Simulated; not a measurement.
# Te4Br4Zr6, PBE: a self-consistent calculation at fixed positions

Program: an electronic-structure code (development build), plane waves with its own PAW datasets. The cell is a known structure type with other elements put in, at an estimated volume. It was generated, and needn't be a real material.

## Input

Lengths are in Å, energies in eV and positions fractional. Keys for the starting density, mixing and convergence are left out.

```yaml
crystal:
  lattice:
    - [-4.494046, 4.494046, 4.494046]
    - [4.494046, -4.494046, 4.494046]
    - [4.494046, 4.494046, -4.494046]
  atoms:
    - { symbol: Te, position: [0.548, 0.548, 0.548] }
    - { symbol: Te, position: [0.5, 0.0, 0.952] }
    - { symbol: Te, position: [0.952, 0.5, 0.0] }
    - { symbol: Te, position: [0.0, 0.952, 0.5] }
    - { symbol: Br, position: [0.04, 0.04, 0.04] }
    - { symbol: Br, position: [0.5, 0.0, 0.46] }
    - { symbol: Br, position: [0.46, 0.5, 0.0] }
    - { symbol: Br, position: [0.0, 0.46, 0.5] }
    - { symbol: Zr, position: [0.25, 0.554, 0.304] }
    - { symbol: Zr, position: [0.75, 0.946, 0.196] }
    - { symbol: Zr, position: [0.304, 0.25, 0.554] }
    - { symbol: Zr, position: [0.196, 0.75, 0.946] }
    - { symbol: Zr, position: [0.554, 0.304, 0.25] }
    - { symbol: Zr, position: [0.946, 0.196, 0.75] }
kpoints:
  mp_grid: { grid: [3, 3, 3], shift: [0.5, 0.5, 0.5] }
magnetization:
  spin_polarized: false
scf:
  occupations: { method: fermi_dirac }
  lower_state_search: "off"
hamiltonian:
  pseudopotentials: { kind: paw }
  xc: pbe
basis:
  ecutwfc: 420
```

## Result

- Free energy: -64151.5296 eV per cell, -4582.2521 eV per atom (its zero depends on the PAW datasets)
- Energy extrapolated to zero smearing: -64151.2300 eV per cell
- Valence electrons: 164
- k-points at the start of the run: 4
- Spin: not polarised

Electrons near each atom are the smooth valence density's integral over a sphere (radii in Å: Te 1.40, Br 1.40, Zr 1.40). The spheres may overlap, only waves up to 11 Å⁻¹ are summed, and the values aren't ionic charges.

| Atom | Electrons |
|---|---|
| Te 1 | 14.65 |
| Te 2 | 14.65 |
| Te 3 | 14.65 |
| Te 4 | 14.65 |
| Br 5 | 6.10 |
| Br 6 | 6.10 |
| Br 7 | 6.10 |
| Br 8 | 6.10 |
| Zr 9 | 10.31 |
| Zr 10 | 10.31 |
| Zr 11 | 10.31 |
| Zr 12 | 10.31 |
| Zr 13 | 10.31 |
| Zr 14 | 10.31 |

Long-wave Fourier components of the smooth valence density, as its integral over the cell times exp(-iG·r), in electrons:

| h k l | d, Å | Re | Im |
|---|---|---|---|
| 0 0 1 | 6.356 | 0.00 | -6.70 |
| 0 1 0 | 6.356 | 0.00 | -6.70 |
| 0 1 -1 | 6.356 | 0.00 | 6.70 |
| 1 0 0 | 6.356 | 0.00 | -6.70 |
| 1 0 -1 | 6.356 | 0.00 | -6.70 |
| 1 -1 0 | 6.356 | 0.00 | 6.70 |
| 1 1 -1 | 4.494 | -42.7 | 0.00 |
| 1 -1 1 | 4.494 | -42.7 | 0.00 |
| 1 -1 -1 | 4.494 | -42.7 | 0.00 |
| 0 2 -1 | 3.669 | -6.64 | 10.5 |
| 1 1 0 | 3.669 | 6.64 | 10.5 |
| 1 1 -2 | 3.669 | -6.64 | -10.5 |
| 2 0 -1 | 3.669 | 6.64 | -10.5 |
| 0 1 1 | 3.669 | 6.64 | 10.5 |

This state isn't known to be the ground state.
